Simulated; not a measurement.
# Fe2In4S8, PBE +U: a self-consistent calculation at fixed positions

Program: an electronic-structure code (development build), plane waves with its own PAW datasets. The cell is a slab in vacuum. It was generated, and needn't be a real material.

## Input

Lengths are in Å, energies in eV and positions fractional. Keys for the starting density, mixing and convergence are left out.

```yaml
crystal:
  lattice:
    - [7.76046, 0.0, 0.0]
    - [4.247668, 6.643636, 0.0]
    - [0.0, 0.0, 18.938362]
  symmetry: { detect: false, time_reversal: true }
  atoms:
    - { symbol: Fe, position: [0.124733, 0.192722, 0.152287], spin: 4.0 }
    - { symbol: Fe, position: [0.492438, 0.499145, 0.233487], spin: 4.0 }
    - { symbol: In, position: [0.687398, 0.633412, 0.030117] }
    - { symbol: In, position: [0.131477, 0.682494, 0.040293] }
    - { symbol: In, position: [0.856485, 0.845981, 0.198766] }
    - { symbol: In, position: [0.660407, 0.16664, 0.024371] }
    - { symbol: S, position: [0.710427, 0.652961, 0.275522] }
    - { symbol: S, position: [0.529965, 0.013875, 0.124624] }
    - { symbol: S, position: [0.531167, 0.474389, 0.102447] }
    - { symbol: S, position: [0.989781, 0.524602, 0.104539] }
    - { symbol: S, position: [0.179165, 0.641357, 0.282819] }
    - { symbol: S, position: [0.998017, 0.97226, 0.125818] }
    - { symbol: S, position: [0.669568, 0.12233, 0.280761] }
    - { symbol: S, position: [0.217724, 0.142015, 0.287992] }
kpoints:
  mp_grid: { grid: [3, 3, 1], shift: [0.0, 0.0, 0.0] }
magnetization:
  spin_polarized: true
scf:
  occupations: { method: fermi_dirac, width: 0.0223 }
  lower_state_search: "off"
hamiltonian:
  pseudopotentials: { kind: paw }
  xc: pbe
  hubbard:
    projectors: all-electron-ortho-atomic
    sites: [{ l: d, u_eff: 3.79, site: 0 }, { l: d, u_eff: 3.79, site: 1 }]
basis:
  ecutwfc: 420
```

## Result

- Free energy: -38561.4538 eV per cell, -2754.3896 eV per atom (its zero depends on the PAW datasets)
- Energy extrapolated to zero smearing: -38561.4488 eV per cell
- Valence electrons: 132
- k-points at the start of the run: 5
- Spin: collinear
- Total spin moment of the cell: about 2.0 μB

Electrons near each atom are the smooth valence density's integral over a sphere (radii in Å: Fe 1.40, In 1.40, S 1.32). The spheres may overlap, only waves up to 11 Å⁻¹ are summed, and the values aren't ionic charges. The spin moments are the program's own, from other spheres that don't overlap.

| Atom | Electrons | Spin moment, μB |
|---|---|---|
| Fe 1 | 14.88 | 3.48 |
| Fe 2 | 15.01 | 3.28 |
| In 3 | 11.38 | -0.09 |
| In 4 | 11.44 | -0.10 |
| In 5 | 11.61 | 0.01 |
| In 6 | 11.34 | -0.07 |
| S 7 | 4.96 | -0.68 |
| S 8 | 5.19 | -0.21 |
| S 9 | 5.30 | -0.20 |
| S 10 | 5.45 | -0.12 |
| S 11 | 5.15 | -0.30 |
| S 12 | 5.45 | -0.08 |
| S 13 | 5.07 | -0.55 |
| S 14 | 4.83 | -0.97 |

Long-wave Fourier components of the smooth valence density, as its integral over the cell times exp(-iG·r), in electrons:

| h k l | d, Å | Re | Im |
|---|---|---|---|
| 0 0 1 | 18.938 | 65.1 | -86.9 |
| 0 0 2 | 9.469 | -13.9 | -51.8 |
| 1 1 0 | 6.861 | 7.15 | 13.1 |
| 0 1 0 | 6.644 | -8.79 | 5.59 |
| 1 0 0 | 6.538 | -0.42 | 11.6 |
| 1 1 1 | 6.450 | 8.22 | 2.77 |
| 1 1 -1 | 6.450 | -3.45 | 11.7 |
| 0 0 3 | 6.313 | 0.29 | -2.39 |
| 0 1 1 | 6.269 | -2.75 | 8.20 |
| 0 1 -1 | 6.269 | -5.07 | -0.30 |
| 1 0 1 | 6.180 | 5.64 | 10.1 |
| 1 0 -1 | 6.180 | 1.84 | 10.8 |
| 1 1 2 | 5.556 | -2.50 | 4.12 |
| 1 1 -2 | 5.556 | -2.58 | 1.19 |

This state isn't known to be the ground state.
